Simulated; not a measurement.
# Y6Ru6, PBE with spin-orbit coupling: a self-consistent calculation at fixed positions

Program: an electronic-structure code (development build), plane waves with its own PAW datasets. The cell is a known structure type with other elements put in, at an estimated volume. It was generated, and needn't be a real material.

## Input

Lengths are in Å, energies in eV and positions fractional. Keys for the starting density, mixing and convergence are left out.

```yaml
crystal:
  lattice:
    - [7.63394, 0.0, 0.0]
    - [-3.81697, 6.611188, 0.0]
    - [0.0, 0.0, 5.752171]
  atoms:
    - { symbol: "Y", position: [0.645, 0.0, 0.5] }
    - { symbol: "Y", position: [0.355, 0.355, 0.5] }
    - { symbol: "Y", position: [0.0, 0.645, 0.5] }
    - { symbol: Ru, position: [0.0, 0.0, 0.29] }
    - { symbol: Ru, position: [0.0, 0.0, 0.71] }
    - { symbol: Ru, position: [0.3333, 0.6667, 0.21] }
    - { symbol: Ru, position: [0.3334, 0.6667, 0.79] }
    - { symbol: Ru, position: [0.6667, 0.3333, 0.21] }
    - { symbol: Ru, position: [0.6667, 0.3334, 0.79] }
    - { symbol: "Y", position: [0.31, 0.0, 0.0] }
    - { symbol: "Y", position: [0.69, 0.69, 0.0] }
    - { symbol: "Y", position: [0.0, 0.31, 0.0] }
kpoints:
  mp_grid: { grid: [3, 3, 3], shift: [0.0, 0.0, 0.0] }
magnetization:
  noncollinear: true
  spin_orbit: true
scf:
  occupations: { method: fermi_dirac }
hamiltonian:
  pseudopotentials: { kind: paw_fr }
  xc: pbe
basis:
  ecutwfc: 420
```

## Result

- Free energy: -58377.5438 eV per cell, -4864.7953 eV per atom (its zero depends on the PAW datasets)
- Energy extrapolated to zero smearing: -58377.2838 eV per cell
- Valence electrons: 162
- k-points at the start of the run: 10
- Spin: spinor wavefunctions, with every site's spin moment under 0.01 μB

Electrons near each atom are the smooth valence density's integral over a sphere (radii in Å: Y 1.40, Ru 1.40). The spheres may overlap, only waves up to 11 Å⁻¹ are summed, and the values aren't ionic charges.

| Atom | Electrons |
|---|---|
| Y 1 | 8.89 |
| Y 2 | 8.89 |
| Y 3 | 8.89 |
| Ru 4 | 15.22 |
| Ru 5 | 15.22 |
| Ru 6 | 15.20 |
| Ru 7 | 15.20 |
| Ru 8 | 15.20 |
| Ru 9 | 15.20 |
| Y 10 | 8.97 |
| Y 11 | 8.97 |
| Y 12 | 8.97 |

Long-wave Fourier components of the smooth valence density, as its integral over the cell times exp(-iG·r), in electrons:

| h k l | d, Å | Re | Im |
|---|---|---|---|
| 0 1 0 | 6.611 | 0.36 | 0.00 |
| 1 0 0 | 6.611 | 0.36 | 0.00 |
| 1 -1 0 | 6.611 | 0.35 | 0.00 |
| 0 0 1 | 5.752 | 6.93 | 0.00 |
| 0 1 1 | 4.340 | -8.81 | -0.01 |
| 0 1 -1 | 4.340 | -8.81 | 0.01 |
| 1 0 1 | 4.340 | -8.81 | -0.01 |
| 1 0 -1 | 4.340 | -8.81 | 0.01 |
| 1 -1 1 | 4.340 | -8.81 | 0.01 |
| 1 -1 -1 | 4.340 | -8.81 | -0.01 |
| 1 1 0 | 3.817 | 50.2 | -0.02 |
| 2 -1 0 | 3.817 | 50.2 | 0.00 |
| 1 -2 0 | 3.817 | 50.2 | 0.00 |
| 0 2 0 | 3.306 | 0.25 | 0.01 |

This state isn't known to be the ground state.
